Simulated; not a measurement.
# Pb2Se2O6, PBE: a self-consistent calculation at fixed positions

Program: an electronic-structure code (development build), plane waves with its own PAW datasets. The cell is a known structure type with other elements put in, then strained and with its atoms displaced. It was generated, and needn't be a real material.

## Input

Lengths are in Å, energies in eV and positions fractional. Keys for the starting density, mixing and convergence are left out.

```yaml
crystal:
  lattice:
    - [4.712857, -0.086406, 0.034136]
    - [-0.102287, 5.263177, -0.141041]
    - [-1.82728, -0.128278, 6.526111]
  atoms:
    - { symbol: Pb, position: [0.655966, 0.243314, 0.27073] }
    - { symbol: Pb, position: [0.37089, 0.741587, 0.717375] }
    - { symbol: Se, position: [0.086411, 0.755682, 0.183417] }
    - { symbol: Se, position: [0.902027, 0.256315, 0.830487] }
    - { symbol: O, position: [0.746391, 0.754558, 0.142898] }
    - { symbol: O, position: [0.254771, 0.255055, 0.846095] }
    - { symbol: O, position: [0.214322, 0.535279, 0.337317] }
    - { symbol: O, position: [0.804838, 0.024556, 0.681806] }
    - { symbol: O, position: [0.787567, 0.460481, 0.667427] }
    - { symbol: O, position: [0.193067, 0.986557, 0.317271] }
kpoints:
  mp_grid: { grid: [4, 4, 3], shift: [0.5, 0.5, 0.5] }
magnetization:
  spin_polarized: false
scf:
  occupations: { method: fermi_dirac }
  lower_state_search: "off"
hamiltonian:
  pseudopotentials: { kind: paw }
  xc: pbe
basis:
  ecutwfc: 420
```

## Result

- Free energy: -38146.9577 eV per cell, -3814.6958 eV per atom (its zero depends on the PAW datasets)
- Energy extrapolated to zero smearing: -38146.9577 eV per cell
- Valence electrons: 96
- k-points at the start of the run: 24
- Spin: not polarised

Electrons near each atom are the smooth valence density's integral over a sphere (radii in Å: Pb 1.40, Se 1.40, O 0.95). The spheres may overlap, only waves up to 11 Å⁻¹ are summed, and the values aren't ionic charges.

| Atom | Electrons |
|---|---|
| Pb 1 | 11.67 |
| Pb 2 | 11.70 |
| Se 3 | 18.91 |
| Se 4 | 18.38 |
| O 5 | 5.93 |
| O 6 | 5.80 |
| O 7 | 5.84 |
| O 8 | 5.99 |
| O 9 | 5.90 |
| O 10 | 6.10 |

Long-wave Fourier components of the smooth valence density, as its integral over the cell times exp(-iG·r), in electrons:

| h k l | d, Å | Re | Im |
|---|---|---|---|
| 0 0 1 | 6.533 | 5.16 | -0.35 |
| 0 1 0 | 5.255 | -0.01 | -0.51 |
| 1 0 0 | 4.543 | 14.9 | 1.78 |
| 1 0 -1 | 4.300 | 15.4 | 3.74 |
| 0 1 -1 | 4.201 | -14.2 | 0.90 |
| 0 1 1 | 3.996 | 15.8 | -3.16 |
| 1 -1 0 | 3.525 | -18.3 | 1.24 |
| 1 1 0 | 3.355 | 20.1 | -0.27 |
| 1 -1 -1 | 3.350 | 31.1 | -0.49 |
| 1 0 1 | 3.339 | 0.55 | -0.34 |
| 1 1 -1 | 3.306 | -30.9 | 0.46 |
| 0 0 2 | 3.266 | -41.9 | -0.12 |
| 1 0 -2 | 3.063 | -14.5 | -1.77 |
| 1 -1 1 | 2.902 | -22.2 | -0.33 |

This state isn't known to be the ground state.
